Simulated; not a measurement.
# Sr2V2O4, PBE: a self-consistent calculation at fixed positions

Program: an electronic-structure code (development build), plane waves with its own PAW datasets. The cell is a known structure type with other elements put in, at an estimated volume. It was generated, and needn't be a real material.

## Input

Lengths are in Å, energies in eV and positions fractional. Keys for the starting density, mixing and convergence are left out.

```yaml
crystal:
  lattice:
    - [4.05657764, 0.0, 0.0]
    - [0.0, 8.11315527, 0.0]
    - [0.0, 0.0, 3.53184322]
  atoms:
    - { symbol: Sr, position: [0.5, 0.25, 0.5] }
    - { symbol: Sr, position: [0.5, 0.75, 0.5] }
    - { symbol: V, position: [0.0, 0.0, 0.0], spin: 2, spin_axis: [0.0, 0.0, 1.0] }
    - { symbol: V, position: [0.0, 0.5, 0.0], spin: 2, spin_axis: [0.0, 0.0, 1.0] }
    - { symbol: O, position: [0.5, 0.0, 0.0] }
    - { symbol: O, position: [0.5, 0.5, 0.0] }
    - { symbol: O, position: [0.0, 0.25, 0.0] }
    - { symbol: O, position: [0.0, 0.75, 0.0] }
kpoints:
  mp_grid: { grid: [5, 3, 5], shift: [0.0, 0.0, 0.0] }
magnetization:
  noncollinear: true
  spin_orbit: false
scf:
  occupations: { method: gaussian, width: 0.109 }
hamiltonian:
  pseudopotentials: { kind: paw }
  xc: pbe
basis:
  ecutwfc: 420
```

## Result

- Free energy: -15191.2721 eV per cell, -1898.9090 eV per atom (its zero depends on the PAW datasets)
- Energy extrapolated to zero smearing: -15191.2565 eV per cell
- Valence electrons: 70
- k-points at the start of the run: 18
- Spin: spinor wavefunctions
- Total spin moment of the cell: about (0.0, 0.0, -3.3) μB

Electrons near each atom are the smooth valence density's integral over a sphere (radii in Å: Sr 1.40, V 1.40, O 0.95). The spheres may overlap, only waves up to 11 Å⁻¹ are summed, and the values aren't ionic charges. The spin moments are the program's own, under a smooth weight round each atom that overlaps its neighbours', so an atom can show some of a neighbour's spin and they needn't add up to the total.

| Atom | Electrons | Spin moment (x, y, z), μB |
|---|---|---|
| Sr 1 | 8.10 | 0.00, 0.00, -0.01 |
| Sr 2 | 8.10 | 0.00, 0.00, -0.01 |
| V 3 | 12.39 | 0.00, 0.00, -1.35 |
| V 4 | 12.39 | 0.00, 0.00, -1.35 |
| O 5 | 5.66 | 0.00, 0.00, -0.10 |
| O 6 | 5.66 | 0.00, 0.00, -0.10 |
| O 7 | 5.67 | 0.00, 0.00, -0.10 |
| O 8 | 5.67 | 0.00, 0.00, -0.10 |

Long-wave Fourier components of the smooth valence density, as its integral over the cell times exp(-iG·r), in electrons:

| h k l | d, Å | Re | Im |
|---|---|---|---|
| 1 0 0 | 4.057 | 7.34 | 0.00 |
| 0 2 0 | 4.057 | 7.34 | 0.00 |
| 0 0 1 | 3.532 | 26.7 | 0.00 |
| 1 2 0 | 2.868 | 7.46 | 0.00 |
| 1 -2 0 | 2.868 | 7.46 | 0.00 |
| 1 0 1 | 2.664 | 23.0 | 0.00 |
| 1 0 -1 | 2.664 | 23.0 | 0.00 |
| 0 2 1 | 2.664 | 22.9 | 0.00 |
| 0 2 -1 | 2.664 | 22.9 | 0.00 |
| 1 2 1 | 2.227 | -6.92 | 0.00 |
| 1 2 -1 | 2.227 | -6.92 | 0.00 |
| 1 -2 1 | 2.227 | -6.92 | 0.00 |
| 1 -2 -1 | 2.227 | -6.92 | 0.00 |
| 2 0 0 | 2.028 | 28.8 | 0.00 |

A later search on this cell and these settings reached a state 2.8 meV per atom lower, so the state above isn't the ground state.
